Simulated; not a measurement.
# OBi, PBEsol: a self-consistent calculation at fixed positions

Program: an electronic-structure code (development build), plane waves with its own PAW datasets. The system is an isolated atom, molecule or cluster in a periodic box.

## Input

Lengths are in Å, energies in eV and positions fractional. Keys for the starting density, mixing and convergence are left out.

```yaml
crystal:
  lattice:
    - [13.369218, 0.0, 0.0]
    - [0.0, 10.223258, 0.0]
    - [0.0, 0.0, 11.523577]
  atoms:
    - { symbol: O, position: [0.330912, 0.272389, 0.299745] }
    - { symbol: Bi, position: [0.444713, 0.086376, 0.296464] }
kpoints:
  mp_grid: { grid: [1, 1, 1], shift: [0.0, 0.0, 0.0] }
magnetization:
  spin_polarized: false
scf:
  occupations: { method: cold, width: 0.0638 }
  lower_state_search: "off"
hamiltonian:
  pseudopotentials: { kind: paw }
  xc: pbesol
basis:
  ecutwfc: 420
```

## Result

- Free energy: -12796.6429 eV per cell, -6398.3215 eV per atom (its zero depends on the PAW datasets)
- Energy extrapolated to zero smearing: -12796.6299 eV per cell
- Valence electrons: 21
- k-points at the start of the run: 1
- Spin: not polarised

Electrons near each atom are the smooth valence density's integral over a sphere (radii in Å: O 0.95, Bi 1.40). The spheres may overlap, only waves up to 11 Å⁻¹ are summed, and the values aren't ionic charges.

| Atom | Electrons |
|---|---|
| O 1 | 5.22 |
| Bi 2 | 12.57 |

Long-wave Fourier components of the smooth valence density, as its integral over the cell times exp(-iG·r), in electrons:

| h k l | d, Å | Re | Im |
|---|---|---|---|
| 1 0 0 | 13.369 | -16.3 | -10.3 |
| 0 0 1 | 11.524 | -5.91 | -19.2 |
| 0 1 0 | 10.223 | 10.8 | -13.2 |
| 1 0 1 | 8.729 | -4.91 | 17.8 |
| 1 0 -1 | 8.729 | 14.0 | -11.9 |
| 1 1 0 | 8.121 | -17.8 | 6.23 |
| 1 -1 0 | 8.121 | -2.62 | -12.5 |
| 0 1 1 | 7.647 | -15.1 | -6.11 |
| 0 1 -1 | 7.647 | 9.18 | 13.7 |
| 2 0 0 | 6.685 | 6.59 | 13.1 |
| 1 1 1 | 6.638 | 10.7 | 14.5 |
| 1 1 -1 | 6.638 | -0.74 | -18.1 |
| 1 -1 1 | 6.638 | -10.8 | 5.81 |
| 1 -1 -1 | 6.638 | 12.0 | 1.14 |

This state isn't known to be the ground state.
